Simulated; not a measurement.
# PtRhSn2Hf2, HSE06: a self-consistent calculation at fixed positions

Program: an electronic-structure code (development build), plane waves with its own PAW datasets. The cell is a crystal's, with a point defect. It was generated, and needn't be a real material.

## Input

Lengths are in Å, energies in eV and positions fractional. Keys for the starting density, mixing and convergence are left out.

```yaml
crystal:
  lattice:
    - [-6.34324, 3.262358, 3.126356]
    - [3.139665, -0.027822, 3.090267]
    - [3.12657, 3.186986, -0.014727]
  atoms:
    - { symbol: Pt, position: [0.258228, 0.715587, 0.788304] }
    - { symbol: Rh, position: [0.773286, 0.222711, 0.232443], spin: 1.0 }
    - { symbol: Sn, position: [0.02079, 0.005212, 0.996216] }
    - { symbol: Sn, position: [0.529536, 0.517557, 0.509335] }
    - { symbol: Hf, position: [0.126046, 0.38213, 0.396366] }
    - { symbol: Hf, position: [0.628722, 0.87895, 0.84799] }
kpoints:
  mp_grid: { grid: [1, 3, 3], shift: [0, 0, 0] }
magnetization:
  spin_polarized: true
scf:
  occupations: { method: gaussian, width: 0.0143 }
  lower_state_search: full
hamiltonian:
  pseudopotentials: { kind: paw }
  xc: hse06
basis:
  ecutwfc: 420
```

## Result

The hybrid ran on the mesh above. Its free energy and density were then corrected to a 3×5×5 mesh, by adding the change that a PBE run showed between the two meshes.

- Free energy: -62429.8665 eV per cell, -10404.9778 eV per atom (its zero depends on the PAW datasets)
- Valence electrons: 115
- Spin: collinear
- Total spin moment of the cell: about 0.0 μB

Electrons near each atom are the smooth valence density's integral over a sphere (radii in Å: Pt 1.40, Rh 1.40, Sn 1.40, Hf 1.40). The spheres may overlap, only waves up to 11 Å⁻¹ are summed, and the values aren't ionic charges. The spin moments are the program's own, from other spheres that don't overlap.

| Atom | Electrons | Spin moment, μB |
|---|---|---|
| Pt 1 | 17.12 | 0.00 |
| Rh 2 | 16.34 | 0.16 |
| Sn 3 | 12.57 | 0.01 |
| Sn 4 | 12.56 | 0.01 |
| Hf 5 | 24.26 | 0.03 |
| Hf 6 | 24.20 | 0.03 |

Long-wave Fourier components of the smooth valence density, as its integral over the cell times exp(-iG·r), in electrons:

| h k l | d, Å | Re | Im |
|---|---|---|---|
| 1 0 0 | 7.342 | 1.83 | 0.03 |
| 0 0 1 | 3.842 | 0.18 | 5.09 |
| 1 -1 -1 | 3.777 | -0.19 | -4.27 |
| 0 1 0 | 3.757 | -0.85 | 1.29 |
| 2 0 0 | 3.671 | -7.63 | -39.9 |
| 1 -1 0 | 3.654 | -5.92 | 44.4 |
| 1 0 -1 | 3.635 | -4.45 | 36.2 |
| 0 1 1 | 3.612 | -5.10 | 33.2 |
| 1 0 1 | 3.212 | 3.43 | -6.89 |
| 2 -1 -1 | 3.152 | 1.98 | -10.4 |
| 1 1 0 | 3.103 | 2.94 | 0.11 |
| 2 -1 0 | 2.935 | -1.97 | 1.62 |
| 1 1 1 | 2.883 | 6.18 | -1.90 |
| 2 0 -1 | 2.878 | -9.29 | 5.22 |

This state isn't known to be the ground state.
